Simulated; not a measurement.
# Cu2Sc2O4, BLYP: a self-consistent calculation at fixed positions

Program: an electronic-structure code (development build), plane waves with its own PAW datasets. The cell matches entry 4000159 of the Crystallography Open Database, at 0.983 times its volume per atom.

## Input

Lengths are in Å, energies in eV and positions fractional. Keys for the starting density, mixing and convergence are left out.

```yaml
crystal:
  lattice:
    - [3.19847305, 0.0, 0.0]
    - [-1.59923653, 2.76995483, 0.0]
    - [0.0, 0.0, 11.34342187]
  atoms:
    - { symbol: Cu, position: [0.3333, 0.6667, 0.25] }
    - { symbol: Cu, position: [0.6666, 0.3333, 0.75] }
    - { symbol: Sc, position: [0.0, 0.0, 0.0] }
    - { symbol: Sc, position: [0.0, 0.0, 0.5] }
    - { symbol: O, position: [0.3333, 0.6667, 0.08945] }
    - { symbol: O, position: [0.6666, 0.3333, 0.58945] }
    - { symbol: O, position: [0.3333, 0.6667, 0.41055] }
    - { symbol: O, position: [0.6667, 0.3334, 0.91055] }
kpoints:
  mp_grid: { grid: [6, 6, 2], shift: [0.0, 0.0, 0.0] }
magnetization:
  spin_polarized: false
scf:
  occupations: { method: fermi_dirac, width: 0.0493 }
  lower_state_search: "off"
hamiltonian:
  pseudopotentials: { kind: paw }
  xc: blyp
basis:
  ecutwfc: 420
```

## Result

- Free energy: -19839.6205 eV per cell, -2479.9526 eV per atom (its zero depends on the PAW datasets)
- Energy extrapolated to zero smearing: -19839.6205 eV per cell
- Valence electrons: 84
- k-points at the start of the run: 40
- Spin: not polarised

Electrons near each atom are the smooth valence density's integral over a sphere (radii in Å: Cu 1.40, Sc 1.40, O 0.95). The spheres may overlap, only waves up to 11 Å⁻¹ are summed, and the values aren't ionic charges.

| Atom | Electrons |
|---|---|
| Cu 1 | 19.07 |
| Cu 2 | 19.07 |
| Sc 3 | 10.04 |
| Sc 4 | 10.04 |
| O 5 | 5.81 |
| O 6 | 5.81 |
| O 7 | 5.81 |
| O 8 | 5.81 |

Long-wave Fourier components of the smooth valence density, as its integral over the cell times exp(-iG·r), in electrons:

| h k l | d, Å | Re | Im |
|---|---|---|---|
| 0 0 2 | 5.672 | -7.11 | 0.00 |
| 0 0 4 | 2.836 | 29.7 | 0.00 |
| 1 -1 0 | 2.770 | -10.8 | -0.01 |
| 1 0 0 | 2.770 | -10.8 | -0.01 |
| 0 1 0 | 2.770 | -10.8 | 0.00 |
| 1 -1 1 | 2.691 | 31.6 | 0.01 |
| 1 -1 -1 | 2.691 | -31.6 | -0.01 |
| 1 0 1 | 2.691 | -31.6 | -0.01 |
| 1 0 -1 | 2.691 | 31.6 | 0.01 |
| 0 1 1 | 2.691 | 31.6 | 0.00 |
| 0 1 -1 | 2.691 | -31.6 | 0.00 |
| 1 -1 2 | 2.489 | 20.4 | 0.00 |
| 1 -1 -2 | 2.489 | 20.4 | 0.00 |
| 1 0 2 | 2.489 | 20.4 | 0.01 |

This state isn't known to be the ground state.
